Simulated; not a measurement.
# LuCu5, PBE: a self-consistent calculation at fixed positions

Program: an electronic-structure code (development build), plane waves with its own PAW datasets. The cell is a known structure type with other elements put in, at an estimated volume. It was generated, and needn't be a real material.

## Input

Lengths are in Å, energies in eV and positions fractional. Keys for the starting density, mixing and convergence are left out.

```yaml
crystal:
  lattice:
    - [5.01907726, 0.0, 0.0]
    - [-2.50953863, 4.34665231, 0.0]
    - [0.0, 0.0, 4.12095904]
  atoms:
    - { symbol: Lu, position: [0.0, 0.0, 0.0] }
    - { symbol: Cu, position: [0.5, 0.0, 0.5], spin: 1, spin_axis: [0.0, 0.0, 1.0] }
    - { symbol: Cu, position: [0.5, 0.5, 0.5], spin: 1, spin_axis: [0.0, 0.0, 1.0] }
    - { symbol: Cu, position: [0.0, 0.5, 0.5], spin: 1, spin_axis: [0.0, 0.0, 1.0] }
    - { symbol: Cu, position: [0.3333, 0.6667, 0.0], spin: 1, spin_axis: [0.0, 0.0, 1.0] }
    - { symbol: Cu, position: [0.6666, 0.3333, 0.0], spin: 1, spin_axis: [0.0, 0.0, 1.0] }
kpoints:
  mp_grid: { grid: [4, 4, 5], shift: [0.0, 0.0, 0.0] }
magnetization:
  noncollinear: true
  spin_orbit: false
scf:
  occupations: { method: fermi_dirac }
hamiltonian:
  pseudopotentials: { kind: paw }
  xc: pbe
basis:
  ecutwfc: 420
```

## Result

- Free energy: -47859.3103 eV per cell, -7976.5517 eV per atom (its zero depends on the PAW datasets)
- Energy extrapolated to zero smearing: -47859.2286 eV per cell
- Valence electrons: 120
- k-points at the start of the run: 21
- Spin: spinor wavefunctions, with every site's spin moment under 0.01 μB

Electrons near each atom are the smooth valence density's integral over a sphere (radii in Å: Lu 1.40, Cu 1.40). The spheres may overlap, only waves up to 11 Å⁻¹ are summed, and the values aren't ionic charges.

| Atom | Electrons |
|---|---|
| Lu 1 | 22.81 |
| Cu 2 | 18.80 |
| Cu 3 | 18.80 |
| Cu 4 | 18.80 |
| Cu 5 | 18.74 |
| Cu 6 | 18.74 |

Long-wave Fourier components of the smooth valence density, as the integral over the cell of the density times exp(-iG·r), in electrons:

| h k l | d, Å | Re | Im |
|---|---|---|---|
| 0 1 0 | 4.347 | -12.8 | 0.00 |
| 1 0 0 | 4.347 | -12.9 | -0.01 |
| 1 -1 0 | 4.347 | -12.9 | -0.01 |
| 0 0 1 | 4.121 | 3.63 | 0.00 |
| 0 1 1 | 2.991 | 17.1 | 0.00 |
| 0 1 -1 | 2.991 | 17.1 | 0.00 |
| 1 0 1 | 2.991 | 17.1 | 0.00 |
| 1 0 -1 | 2.991 | 17.1 | 0.00 |
| 1 -1 1 | 2.991 | 17.1 | 0.00 |
| 1 -1 -1 | 2.991 | 17.1 | 0.00 |
| 1 1 0 | 2.510 | 28.5 | 0.01 |
| 1 -2 0 | 2.510 | 28.5 | 0.01 |
| 2 -1 0 | 2.510 | 28.5 | 0.02 |
| 0 2 0 | 2.173 | 37.7 | 0.00 |

This state isn't known to be the ground state.
